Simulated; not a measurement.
# Gd2O2Br2, HSE06: a self-consistent calculation at fixed positions

Program: an electronic-structure code (development build), plane waves with its own PAW datasets. The cell is a known structure type with other elements put in, at an estimated volume. It was generated, and needn't be a real material.

## Input

Lengths are in Å, energies in eV and positions fractional. Keys for the starting density, mixing and convergence are left out.

```yaml
crystal:
  lattice:
    - [3.899055, 0.0, 0.0]
    - [0.0, 3.899055, 0.0]
    - [0.0, 0.0, 7.964048]
  atoms:
    - { symbol: Gd, position: [0.0, 0.5, 0.145] }
    - { symbol: Gd, position: [0.5, 0.0, 0.855] }
    - { symbol: O, position: [0.0, 0.0, 0.0] }
    - { symbol: O, position: [0.5, 0.5, 0.0] }
    - { symbol: Br, position: [0.0, 0.5, 0.66] }
    - { symbol: Br, position: [0.5, 0.0, 0.34] }
kpoints:
  mp_grid: { grid: [3, 3, 1], shift: [0, 0, 0] }
magnetization:
  spin_polarized: false
scf:
  occupations: { method: fermi_dirac }
hamiltonian:
  pseudopotentials: { kind: paw }
  xc: hse06
basis:
  ecutwfc: 420
```

## Result

The hybrid ran on the mesh above. Its free energy and density were then corrected to a 5×5×3 mesh, by adding the change that a PBE run showed between the two meshes.

- Free energy: -25365.7699 eV per cell, -4227.6283 eV per atom (its zero depends on the PAW datasets)
- Valence electrons: 62
- Spin: not polarised

Electrons near each atom are the smooth valence density's integral over a sphere (radii in Å: Gd 1.40, O 0.95, Br 1.40). The spheres may overlap, only waves up to 11 Å⁻¹ are summed, and the values aren't ionic charges.

| Atom | Electrons |
|---|---|
| Gd 1 | 15.80 |
| Gd 2 | 15.80 |
| O 3 | 5.78 |
| O 4 | 5.78 |
| Br 5 | 6.15 |
| Br 6 | 6.15 |

Long-wave Fourier components of the smooth valence density, as its integral over the cell times exp(-iG·r), in electrons:

| h k l | d, Å | Re | Im |
|---|---|---|---|
| 0 0 1 | 7.964 | 24.9 | 0.00 |
| 0 0 2 | 3.982 | 0.58 | 0.00 |
| 0 1 1 | 3.502 | 0.00 | 12.2 |
| 0 1 -1 | 3.502 | 0.00 | -12.2 |
| 1 0 1 | 3.502 | 0.00 | -12.2 |
| 1 0 -1 | 3.502 | 0.00 | 12.2 |
| 0 1 2 | 2.786 | 0.00 | 23.5 |
| 0 1 -2 | 2.786 | 0.00 | -23.5 |
| 1 0 2 | 2.786 | 0.00 | -23.5 |
| 1 0 -2 | 2.786 | 0.00 | 23.5 |
| 1 1 0 | 2.757 | -15.5 | 0.00 |
| 1 -1 0 | 2.757 | -15.5 | 0.00 |
| 0 0 3 | 2.655 | -4.58 | 0.00 |
| 1 1 1 | 2.605 | -0.75 | 0.00 |

A later search on this cell and these settings reached a lower state, so the state above isn't the ground state.
